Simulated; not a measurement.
# Pd6S2Br2, LDA +U: a self-consistent calculation at fixed positions

Program: an electronic-structure code (development build), plane waves with its own PAW datasets. The cell is a known structure type with other elements put in, at an estimated volume. It was generated, and needn't be a real material.

## Input

Lengths are in Å, energies in eV and positions fractional. Keys for the starting density, mixing and convergence are left out.

```yaml
crystal:
  lattice:
    - [8.91303155, 0.0, 0.0]
    - [0.0, 4.45651578, 0.0]
    - [0.0, 0.0, 4.45651578]
  atoms:
    - { symbol: Pd, position: [0.265, 0.8895, 0.0175] }
    - { symbol: Pd, position: [0.765, 0.8895, 0.0175] }
    - { symbol: Pd, position: [0.00875, 0.53, 0.8895] }
    - { symbol: Pd, position: [0.50875, 0.53, 0.8895] }
    - { symbol: Pd, position: [0.44475, 0.0175, 0.53] }
    - { symbol: Pd, position: [0.94475, 0.0175, 0.53] }
    - { symbol: S, position: [0.01595, 0.0319, 0.0319] }
    - { symbol: S, position: [0.51595, 0.0319, 0.0319] }
    - { symbol: Br, position: [0.25, 0.5, 0.5] }
    - { symbol: Br, position: [0.75, 0.5, 0.5] }
kpoints:
  mp_grid: { grid: [2, 4, 4], shift: [0.5, 0.5, 0.5] }
magnetization:
  spin_polarized: true
scf:
  occupations: { method: cold, width: 0.0975 }
hamiltonian:
  pseudopotentials: { kind: paw }
  xc: lda
  hubbard:
    projectors: all-electron-ortho-atomic
    sites:
      - { species: Pd, l: d, u_eff: 1.22 }
      - { species: S, l: p, u_eff: 0.0 }
    v: [{ species: [Pd, S], l: [d, p], v: 0.86, r_cut: 2.772 }]
basis:
  ecutwfc: 420
```

## Result

- Free energy: -48192.9149 eV per cell, -4819.2915 eV per atom (its zero depends on the PAW datasets)
- Energy extrapolated to zero smearing: -48192.9158 eV per cell
- Valence electrons: 134
- k-points at the start of the run: 16
- Spin: collinear, with every site's spin moment under 0.01 μB

Electrons near each atom are the smooth valence density's integral over a sphere (radii in Å: Pd 1.40, S 1.32, Br 1.40). The spheres may overlap, only waves up to 11 Å⁻¹ are summed, and the values aren't ionic charges.

| Atom | Electrons |
|---|---|
| Pd 1 | 17.43 |
| Pd 2 | 17.43 |
| Pd 3 | 17.43 |
| Pd 4 | 17.43 |
| Pd 5 | 17.43 |
| Pd 6 | 17.43 |
| S 7 | 5.84 |
| S 8 | 5.84 |
| Br 9 | 6.01 |
| Br 10 | 6.01 |

Long-wave Fourier components of the smooth valence density, as its integral over the cell times exp(-iG·r), in electrons:

| h k l | d, Å | Re | Im |
|---|---|---|---|
| 0 0 1 | 4.457 | 21.4 | 19.3 |
| 0 1 0 | 4.457 | 21.4 | 19.3 |
| 2 0 0 | 4.457 | 21.4 | 19.3 |
| 0 1 1 | 3.151 | -13.0 | 6.62 |
| 0 1 -1 | 3.151 | -11.1 | 34.1 |
| 2 0 1 | 3.151 | -13.0 | 6.62 |
| 2 0 -1 | 3.151 | -11.1 | -34.1 |
| 2 1 0 | 3.151 | -13.0 | 6.62 |
| 2 -1 0 | 3.151 | -11.1 | 34.1 |
| 2 1 1 | 2.573 | -57.1 | -25.5 |
| 2 1 -1 | 2.573 | -42.5 | -9.60 |
| 2 -1 1 | 2.573 | -42.5 | -9.60 |
| 2 -1 -1 | 2.573 | -42.5 | 9.60 |
| 0 0 2 | 2.228 | 40.8 | 5.82 |

This state isn't known to be the ground state.
